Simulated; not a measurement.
# Au2Rb2Se2, a composed functional: a self-consistent calculation at fixed positions

Program: an electronic-structure code (development build), plane waves with its own PAW datasets. The cell is strained, with displaced atoms. It was generated, and needn't be a real material.

## Input

Lengths are in Å, energies in eV and positions fractional. Keys for the starting density, mixing and convergence are left out.

```yaml
crystal:
  lattice:
    - [3.569111, 4.173874, 0.018274]
    - [3.318118, -3.969574, -0.032413]
    - [0.01406, -0.041027, -6.747126]
  atoms:
    - { symbol: Au, position: [0.998762, 0.980331, 0.94987] }
    - { symbol: Au, position: [0.012247, 0.003433, 0.515309] }
    - { symbol: Rb, position: [0.384779, 0.646601, 0.762806] }
    - { symbol: Rb, position: [0.60262, 0.349091, 0.255009] }
    - { symbol: Se, position: [0.799279, 0.196137, 0.731665] }
    - { symbol: Se, position: [0.189791, 0.798565, 0.25496] }
kpoints:
  mp_grid: { grid: [2, 3, 2], shift: [0, 0, 0] }
magnetization:
  spin_polarized: false
scf:
  occupations: { method: fermi_dirac }
hamiltonian:
  pseudopotentials: { kind: paw }
  xc:
    exchange: pbe
    correlation: pbe
    exx: { coeff: 0.396, omega: 0.174 }
basis:
  ecutwfc: 420
```

## Result

The hybrid ran on the mesh above. Its free energy and density were then corrected to a 4×4×3 mesh, by adding the change that a PBE run showed between the two meshes.

- Free energy: -43797.6263 eV per cell, -7299.6044 eV per atom (its zero depends on the PAW datasets)
- Valence electrons: 88
- k-points at the start of the run: 8
- Spin: not polarised

Electrons near each atom are the smooth valence density's integral over a sphere (radii in Å: Au 1.40, Rb 1.40, Se 1.40). The spheres may overlap, only waves up to 11 Å⁻¹ are summed, and the values aren't ionic charges.

| Atom | Electrons |
|---|---|
| Au 1 | 18.07 |
| Au 2 | 18.16 |
| Rb 3 | 7.48 |
| Rb 4 | 7.46 |
| Se 5 | 15.62 |
| Se 6 | 15.21 |

Long-wave Fourier components of the smooth valence density, as the integral over the cell of the density times exp(-iG·r), in electrons:

| h k l | d, Å | Re | Im |
|---|---|---|---|
| 0 0 1 | 6.747 | -2.57 | 6.80 |
| 1 0 0 | 5.415 | 31.6 | -1.24 |
| 0 1 0 | 5.101 | 32.8 | 1.69 |
| 1 0 -1 | 4.233 | 15.7 | -5.66 |
| 1 0 1 | 4.214 | -18.5 | 5.18 |
| 0 1 1 | 4.091 | 13.2 | 9.67 |
| 1 -1 0 | 4.066 | 7.88 | -2.84 |
| 0 1 -1 | 4.047 | -16.2 | -2.58 |
| 1 -1 -1 | 3.502 | 24.7 | -5.65 |
| 1 -1 1 | 3.463 | -23.1 | 4.09 |
| 1 1 0 | 3.439 | 58.7 | 2.11 |
| 0 0 2 | 3.373 | -9.70 | 4.26 |
| 1 1 1 | 3.070 | 0.25 | 7.36 |
| 1 1 -1 | 3.058 | -4.14 | -2.41 |

This state isn't known to be the ground state.
